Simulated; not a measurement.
# Br5TeK2, a composed functional: a self-consistent calculation at fixed positions

Program: an electronic-structure code (development build), plane waves with its own PAW datasets. The cell is a crystal's, with a point defect. It was generated, and needn't be a real material.

## Input

Lengths are in Å, energies in eV and positions fractional. Keys for the starting density, mixing and convergence are left out.

```yaml
crystal:
  lattice:
    - [-0.103183, 5.503409, 5.465044]
    - [5.482835, -0.074923, 5.436784]
    - [5.461273, 5.453586, -0.05336]
  atoms:
    - { symbol: Br, position: [0.762519, 0.220586, 0.257968] }
    - { symbol: Br, position: [0.246175, 0.71451, 0.260031] }
    - { symbol: Br, position: [0.765601, 0.228805, 0.742478] }
    - { symbol: Br, position: [0.244336, 0.26041, 0.767605] }
    - { symbol: Br, position: [0.741983, 0.745944, 0.26775] }
    - { symbol: Te, position: [0.030612, 0.99448, 0.994219] }
    - { symbol: K, position: [0.296917, 0.247257, 0.24308] }
    - { symbol: K, position: [0.746273, 0.752916, 0.745613] }
kpoints:
  mp_grid: { grid: [3, 3, 3], shift: [0.0, 0.0, 0.0] }
magnetization:
  spin_polarized: false
scf:
  occupations: { method: fermi_dirac }
  lower_state_search: "off"
hamiltonian:
  pseudopotentials: { kind: paw }
  xc:
    exchange: { pbe: { weight: 1.0, kappa: 0.851, mu: 0.2137 } }
    correlation: pbe
basis:
  ecutwfc: 420
```

## Result

- Free energy: -23960.2149 eV per cell, -2995.0269 eV per atom (its zero depends on the PAW datasets)
- Energy extrapolated to zero smearing: -23960.1574 eV per cell
- Valence electrons: 69
- k-points at the start of the run: 14
- Spin: not polarised

Electrons near each atom are the smooth valence density's integral over a sphere (radii in Å: Br 1.40, Te 1.40, K 1.40). The spheres may overlap, only waves up to 11 Å⁻¹ are summed, and the values aren't ionic charges.

| Atom | Electrons |
|---|---|
| Br 1 | 6.04 |
| Br 2 | 6.04 |
| Br 3 | 6.01 |
| Br 4 | 6.04 |
| Br 5 | 6.01 |
| Te 6 | 13.85 |
| K 7 | 7.77 |
| K 8 | 7.76 |

Long-wave Fourier components of the smooth valence density, as its integral over the cell times exp(-iG·r), in electrons:

| h k l | d, Å | Re | Im |
|---|---|---|---|
| 1 0 0 | 6.426 | 12.2 | 3.71 |
| 0 1 0 | 6.383 | 14.0 | -5.34 |
| 0 0 1 | 6.350 | 12.9 | -5.43 |
| 1 1 1 | 6.268 | 15.9 | -7.38 |
| 0 1 1 | 5.522 | 15.1 | 0.17 |
| 1 0 1 | 5.515 | 4.32 | -1.57 |
| 1 1 0 | 5.477 | 4.19 | 1.72 |
| 1 -1 0 | 3.947 | 18.9 | -0.72 |
| 1 0 -1 | 3.918 | 18.4 | -6.08 |
| 0 1 -1 | 3.896 | 10.8 | -1.84 |
| 2 1 1 | 3.877 | 9.50 | -6.69 |
| 1 2 1 | 3.860 | 18.5 | 0.25 |
| 1 1 2 | 3.859 | 18.6 | -4.39 |
| 1 -1 -1 | 3.360 | 11.7 | -6.49 |

This state isn't known to be the ground state.
